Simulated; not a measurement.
# C3H7, r2SCAN: a self-consistent calculation at fixed positions

Program: an electronic-structure code (development build), plane waves with its own PAW datasets. The system is an isolated atom, molecule or cluster in a periodic box.

## Input

Lengths are in Å, energies in eV and positions fractional. Keys for the starting density, mixing and convergence are left out.

```yaml
crystal:
  lattice:
    - [11.096517, 0.0, 0.0]
    - [0.0, 10.426448, 0.0]
    - [0.0, 0.0, 10.266414]
  atoms:
    - { symbol: C, position: [0.511588117, 0.51105839, 0.545841187], spin: 1.0 }
    - { symbol: C, position: [0.383639417, 0.47306966, 0.541817028] }
    - { symbol: C, position: [0.569849369, 0.54689243, 0.42290791] }
    - { symbol: H, position: [0.52937421, 0.596442891, 0.619579678] }
    - { symbol: H, position: [0.374577863, 0.391760971, 0.51216955] }
    - { symbol: H, position: [0.341932289, 0.553127327, 0.477351017] }
    - { symbol: H, position: [0.347017451, 0.487974327, 0.634111285] }
    - { symbol: H, position: [0.658067711, 0.584022429, 0.431794585] }
    - { symbol: H, position: [0.513284432, 0.608239029, 0.371184911] }
    - { symbol: H, position: [0.577907716, 0.454827631, 0.365888715] }
kpoints:
  mp_grid: { grid: [1, 1, 1], shift: [0.0, 0.0, 0.0] }
magnetization:
  spin_polarized: true
scf:
  occupations: { method: gaussian, width: 0.0922 }
hamiltonian:
  pseudopotentials: { kind: paw }
  xc: r2scan
basis:
  ecutwfc: 500
```

## Result

- Free energy: -865.2766 eV per cell, -86.5277 eV per atom (its zero depends on the PAW datasets)
- Energy extrapolated to zero smearing: -865.2766 eV per cell
- Valence electrons: 19
- k-points at the start of the run: 1
- Spin: collinear
- Total spin moment of the cell: about 1.0 μB

Electrons near each atom are the smooth valence density's integral over a sphere (radii in Å: C 1.06, H 0.66). The spheres may overlap, only waves up to 11 Å⁻¹ are summed, and the values aren't ionic charges. The spin moments are the program's own, from other spheres that don't overlap.

| Atom | Electrons | Spin moment, μB |
|---|---|---|
| C 1 | 4.34 | 0.22 |
| C 2 | 4.90 | 0.00 |
| C 3 | 4.78 | -0.01 |
| H 4 | 0.79 | 0.00 |
| H 5 | 1.15 | 0.01 |
| H 6 | 0.80 | 0.03 |
| H 7 | 0.94 | 0.00 |
| H 8 | 0.92 | 0.00 |
| H 9 | 0.94 | 0.02 |
| H 10 | 0.84 | 0.01 |

Long-wave Fourier components of the smooth valence density, as its integral over the cell times exp(-iG·r), in electrons:

| h k l | d, Å | Re | Im |
|---|---|---|---|
| 1 0 0 | 11.097 | -15.3 | -1.37 |
| 0 1 0 | 10.426 | -17.2 | 1.70 |
| 0 0 1 | 10.266 | -16.2 | -0.16 |
| 1 1 0 | 7.598 | 12.3 | -0.24 |
| 1 -1 0 | 7.598 | 15.3 | 2.94 |
| 1 0 1 | 7.536 | 15.3 | 1.74 |
| 1 0 -1 | 7.536 | 10.6 | 1.22 |
| 0 1 1 | 7.315 | 15.5 | -1.27 |
| 0 1 -1 | 7.315 | 13.9 | -1.29 |
| 1 1 1 | 6.108 | -13.2 | -0.31 |
| 1 1 -1 | 6.108 | -7.65 | -0.14 |
| 1 -1 1 | 6.108 | -14.7 | -2.78 |
| 1 -1 -1 | 6.108 | -11.5 | -2.42 |
| 2 0 0 | 5.548 | 7.10 | 0.69 |

This state isn't known to be the ground state.
